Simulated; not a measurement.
# SmFe5, PBE +U: a self-consistent calculation at fixed positions

Program: an electronic-structure code (development build), plane waves with its own PAW datasets. The cell matches entry 1522578 of the Crystallography Open Database, at 1.002 times its volume per atom.

## Input

Lengths are in Å, energies in eV and positions fractional. Keys for the starting density, mixing and convergence are left out.

```yaml
crystal:
  lattice:
    - [4.96413314, 0.0, 0.0]
    - [-2.48206657, 4.2990694, 0.0]
    - [0.0, 0.0, 4.15345817]
  atoms:
    - { symbol: Sm, position: [0.0, 0.0, 0.0], spin: 5.0 }
    - { symbol: Fe, position: [0.3333, 0.6667, 0.0], spin: 4.0 }
    - { symbol: Fe, position: [0.6666, 0.3333, 0.0], spin: 4.0 }
    - { symbol: Fe, position: [0.5, 0.0, 0.5], spin: 4.0 }
    - { symbol: Fe, position: [0.5, 0.5, 0.5], spin: 4.0 }
    - { symbol: Fe, position: [0.0, 0.5, 0.5], spin: 4.0 }
kpoints:
  mp_grid: { grid: [4, 4, 4], shift: [0.0, 0.0, 0.5] }
magnetization:
  spin_polarized: true
scf:
  occupations: { method: gaussian, width: 0.189 }
hamiltonian:
  pseudopotentials: { kind: paw }
  xc: pbe
  hubbard:
    projectors: all-electron-ortho-atomic
    sites:
      - { species: Fe, l: d, u_eff: 5.21 }
      - { species: Sm, l: f, u_eff: 2.78 }
basis:
  ecutwfc: 420
```

## Result

- Free energy: -30630.8449 eV per cell, -5105.1408 eV per atom (its zero depends on the PAW datasets)
- Energy extrapolated to zero smearing: -30630.8171 eV per cell
- Valence electrons: 96
- k-points at the start of the run: 32 (the crystal's symmetry wasn't imposed)
- Spin: collinear
- Total spin moment of the cell: about 3.8 μB

Electrons near each atom are the smooth valence density's integral over a sphere (radii in Å: Sm 1.40, Fe 1.40). The spheres may overlap, only waves up to 11 Å⁻¹ are summed, and the values aren't ionic charges. The spin moments are the program's own, from other spheres that don't overlap.

| Atom | Electrons | Spin moment, μB |
|---|---|---|
| Sm 1 | 13.97 | 5.74 |
| Fe 2 | 15.80 | 2.77 |
| Fe 3 | 15.80 | 2.77 |
| Fe 4 | 15.88 | -2.65 |
| Fe 5 | 15.88 | -2.65 |
| Fe 6 | 15.87 | -2.65 |

Long-wave Fourier components of the smooth valence density, as its integral over the cell times exp(-iG·r), in electrons:

| h k l | d, Å | Re | Im |
|---|---|---|---|
| 0 1 0 | 4.299 | -15.3 | 0.00 |
| 1 0 0 | 4.299 | -15.3 | 0.00 |
| 1 -1 0 | 4.299 | -15.3 | 0.00 |
| 0 0 1 | 4.154 | -1.99 | 0.00 |
| 0 1 1 | 2.987 | 8.77 | 0.00 |
| 0 1 -1 | 2.987 | 8.78 | 0.00 |
| 1 0 1 | 2.987 | 8.77 | 0.00 |
| 1 0 -1 | 2.987 | 8.76 | 0.00 |
| 1 -1 1 | 2.987 | 8.76 | 0.00 |
| 1 -1 -1 | 2.987 | 8.77 | 0.00 |
| 1 1 0 | 2.482 | 17.3 | 0.01 |
| 1 -2 0 | 2.482 | 17.3 | 0.01 |
| 2 -1 0 | 2.482 | 17.3 | 0.01 |
| 0 2 0 | 2.150 | 23.9 | 0.00 |

This state isn't known to be the ground state. An open f shell has many self-consistent states, and a run often ends in a higher one.
